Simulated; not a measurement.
# TiO3Eu, revPBE0: a self-consistent calculation at fixed positions

Program: an electronic-structure code (development build), plane waves with its own PAW datasets. The cell is strained, with displaced atoms. It was generated, and needn't be a real material.

## Input

Lengths are in Å, energies in eV and positions fractional. Keys for the starting density, mixing and convergence are left out.

```yaml
crystal:
  lattice:
    - [3.809097, 0.030855, 0.032814]
    - [0.030855, 3.898041, 0.007759]
    - [0.032814, 0.007759, 3.781892]
  atoms:
    - { symbol: Ti, position: [0.50336, 0.48294, 0.497], spin: 1.0 }
    - { symbol: O, position: [0.502231, 0.487217, 0.978587] }
    - { symbol: O, position: [7.9e-05, 0.499051, 0.497995] }
    - { symbol: O, position: [0.493188, 0.007653, 0.490432] }
    - { symbol: Eu, position: [0.00464, 0.994372, 0.003534], spin: 7.0 }
kpoints:
  mp_grid: { grid: [3, 3, 3], shift: [0, 0, 0] }
magnetization:
  spin_polarized: true
scf:
  occupations: { method: cold, width: 0.0156 }
hamiltonian:
  pseudopotentials: { kind: paw }
  xc: revpbe0
basis:
  ecutwfc: 420
```

## Result

The hybrid ran on the mesh above. Its free energy and density were then corrected to a 5×5×5 mesh, by adding the change that a revPBE run showed between the two meshes.

- Free energy: -12987.5385 eV per cell, -2597.5077 eV per atom (its zero depends on the PAW datasets)
- Valence electrons: 47
- k-points at the start of the run: 14
- Spin: collinear
- Total spin moment of the cell: about 7.0 μB

Electrons near each atom are the smooth valence density's integral over a sphere (radii in Å: Ti 1.40, O 0.95, Eu 1.40). The spheres may overlap, only waves up to 11 Å⁻¹ are summed, and the values aren't ionic charges. The spin moments are the program's own, from other spheres that don't overlap.

| Atom | Electrons | Spin moment, μB |
|---|---|---|
| Ti 1 | 12.50 | 0.04 |
| O 2 | 5.86 | -0.01 |
| O 3 | 5.84 | -0.01 |
| O 4 | 5.83 | -0.02 |
| Eu 5 | 14.90 | 6.79 |

Long-wave Fourier components of the smooth valence density, as the integral over the cell of the density times exp(-iG·r), in electrons:

| h k l | d, Å | Re | Im |
|---|---|---|---|
| 0 1 0 | 3.898 | -1.70 | -1.20 |
| 1 0 0 | 3.808 | -1.76 | -0.31 |
| 0 0 1 | 3.781 | -1.80 | -0.09 |
| 1 1 0 | 2.746 | 11.4 | 0.93 |
| 0 1 1 | 2.719 | 11.3 | 0.06 |
| 0 1 -1 | 2.709 | 11.2 | 1.78 |
| 1 0 1 | 2.707 | 11.2 | -0.62 |
| 1 -1 0 | 2.702 | 11.2 | -2.19 |
| 1 0 -1 | 2.660 | 11.1 | 0.30 |
| 1 1 1 | 2.238 | 12.4 | 0.29 |
| 1 -1 1 | 2.209 | 12.2 | 0.69 |
| 1 1 -1 | 2.206 | 12.2 | -0.67 |
| 1 -1 -1 | 2.189 | 12.0 | -0.26 |
| 0 2 0 | 1.949 | 19.1 | 1.59 |

This state isn't known to be the ground state. The atoms' spin moments are those before the correction to the finer mesh. A hybrid can settle in a wrong state on a partly filled d or f shell, so these values are doubtful.
